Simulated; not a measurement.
# PrO2, PBE +U: a self-consistent calculation at fixed positions

Program: an electronic-structure code (development build), plane waves with its own PAW datasets. The cell is a known structure type with other elements put in, at an estimated volume. It was generated, and needn't be a real material.

## Input

Lengths are in Å, energies in eV and positions fractional. Keys for the starting density, mixing and convergence are left out.

```yaml
crystal:
  lattice:
    - [0.0, 2.65022627, 2.65022627]
    - [2.65022627, 0.0, 2.65022627]
    - [2.65022627, 2.65022627, 0.0]
  atoms:
    - { symbol: Pr, position: [0.0, 0.0, 0.0], spin: 1.0 }
    - { symbol: O, position: [0.25, 0.25, 0.25] }
    - { symbol: O, position: [0.75, 0.75, 0.75] }
kpoints:
  mp_grid: { grid: [6, 6, 6], shift: [0.0, 0.0, 0.0] }
magnetization:
  spin_polarized: true
scf:
  occupations: { method: fermi_dirac }
hamiltonian:
  pseudopotentials: { kind: paw }
  xc: pbe
  hubbard:
    projectors: all-electron-ortho-atomic
    sites: [{ species: Pr, l: f, u_eff: 2.47 }]
basis:
  ecutwfc: 420
```

## Result

- Free energy: -8072.8027 eV per cell, -2690.9342 eV per atom (its zero depends on the PAW datasets)
- Energy extrapolated to zero smearing: -8072.8026 eV per cell
- Valence electrons: 25
- k-points at the start of the run: 112 (the crystal's symmetry wasn't imposed)
- Spin: collinear
- Total spin moment of the cell: about 1.0 μB

Electrons near each atom are the smooth valence density's integral over a sphere (radii in Å: Pr 1.40, O 0.95). The spheres may overlap, only waves up to 11 Å⁻¹ are summed, and the values aren't ionic charges. The spin moments are the program's own, from other spheres that don't overlap.

| Atom | Electrons | Spin moment, μB |
|---|---|---|
| Pr 1 | 10.63 | 1.04 |
| O 2 | 5.73 | -0.05 |
| O 3 | 5.73 | -0.05 |

Eigenvalues of the Hubbard occupation matrices (spin up; spin down):

- Pr 1 4f: 0.04 0.04 0.08 0.08 0.09 0.17 1.00; 0.03 0.03 0.03 0.06 0.06 0.06 0.14

Long-wave Fourier components of the smooth valence density, as its integral over the cell times exp(-iG·r), in electrons:

| h k l | d, Å | Re | Im |
|---|---|---|---|
| 0 0 1 | 3.060 | 5.72 | 0.00 |
| 0 1 0 | 3.060 | 5.72 | 0.00 |
| 1 0 0 | 3.060 | 5.72 | 0.00 |
| 1 1 1 | 3.060 | 5.72 | 0.00 |
| 0 1 1 | 2.650 | -3.79 | 0.00 |
| 1 0 1 | 2.650 | -3.81 | 0.00 |
| 1 1 0 | 2.650 | -3.79 | 0.00 |
| 0 1 -1 | 1.874 | 7.34 | 0.00 |
| 1 0 -1 | 1.874 | 7.30 | 0.00 |
| 1 1 2 | 1.874 | 7.34 | 0.00 |
| 1 2 1 | 1.874 | 7.30 | 0.00 |
| 1 -1 0 | 1.874 | 7.34 | 0.00 |
| 2 1 1 | 1.874 | 7.34 | 0.00 |
| 0 1 2 | 1.598 | 0.76 | 0.00 |

This state isn't known to be the ground state. An open f shell has many self-consistent states, and a run often ends in a higher one.
